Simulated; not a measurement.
# Bi2Ag2K4, a composed functional: a self-consistent calculation at fixed positions

Program: an electronic-structure code (development build), plane waves with its own PAW datasets. The cell is strained, with displaced atoms. It was generated, and needn't be a real material.

## Input

Lengths are in Å, energies in eV and positions fractional. Keys for the starting density, mixing and convergence are left out.

```yaml
crystal:
  lattice:
    - [5.386788, 4.483664, 0.024309]
    - [5.297729, -4.371438, 0.09681]
    - [-0.072602, 0.054765, -6.268887]
  atoms:
    - { symbol: Bi, position: [0.228953, 0.771633, 0.766944] }
    - { symbol: Bi, position: [0.766394, 0.225171, 0.259948] }
    - { symbol: Ag, position: [0.47678, 0.5041, 0.001034] }
    - { symbol: Ag, position: [0.501777, 0.514825, 0.480071] }
    - { symbol: K, position: [0.69632, 0.945856, 0.722096] }
    - { symbol: K, position: [0.333406, 0.05627, 0.229041] }
    - { symbol: K, position: [0.982453, 0.68205, 0.274467] }
    - { symbol: K, position: [0.030223, 0.322573, 0.768334] }
kpoints:
  mp_grid: { grid: [2, 2, 2], shift: [0, 0, 0] }
magnetization:
  spin_polarized: false
scf:
  occupations: { method: fermi_dirac, width: 0.0181 }
hamiltonian:
  pseudopotentials: { kind: paw }
  xc: { exchange: pbe, correlation: pbe, exx: { coeff: 0.199 } }
basis:
  ecutwfc: 420
```

## Result

The hybrid ran on the mesh above. Its free energy and density were then corrected to a 3×3×3 mesh, by adding the change that a PBE run showed between the two meshes.

- Free energy: -46136.9432 eV per cell, -5767.1179 eV per atom (its zero depends on the PAW datasets)
- Valence electrons: 104
- k-points at the start of the run: 8
- Spin: not polarised

Electrons near each atom are the smooth valence density's integral over a sphere (radii in Å: Bi 1.40, Ag 1.40, K 1.40). The spheres may overlap, only waves up to 11 Å⁻¹ are summed, and the values aren't ionic charges.

| Atom | Electrons |
|---|---|
| Bi 1 | 12.93 |
| Bi 2 | 12.92 |
| Ag 3 | 17.99 |
| Ag 4 | 17.99 |
| K 5 | 7.83 |
| K 6 | 7.83 |
| K 7 | 7.83 |
| K 8 | 7.83 |

Long-wave Fourier components of the smooth valence density, as the integral over the cell of the density times exp(-iG·r), in electrons:

| h k l | d, Å | Re | Im |
|---|---|---|---|
| 1 0 0 | 6.887 | -22.8 | -2.30 |
| 0 1 0 | 6.747 | -23.0 | 2.09 |
| 0 0 1 | 6.267 | 0.09 | -2.32 |
| 1 1 0 | 5.340 | 39.4 | 2.29 |
| 0 1 -1 | 4.657 | 14.4 | -3.14 |
| 1 0 -1 | 4.638 | -12.7 | -10.0 |
| 1 0 1 | 4.632 | 12.3 | -3.00 |
| 0 1 1 | 4.529 | -14.8 | 0.16 |
| 1 -1 0 | 4.426 | 4.51 | 4.05 |
| 1 1 -1 | 4.112 | -1.26 | 2.19 |
| 1 1 1 | 4.019 | 2.53 | -1.11 |
| 1 -1 1 | 3.645 | -17.9 | 0.06 |
| 1 -1 -1 | 3.586 | 16.8 | 1.12 |
| 2 0 0 | 3.443 | 13.0 | 3.67 |

This state isn't known to be the ground state.
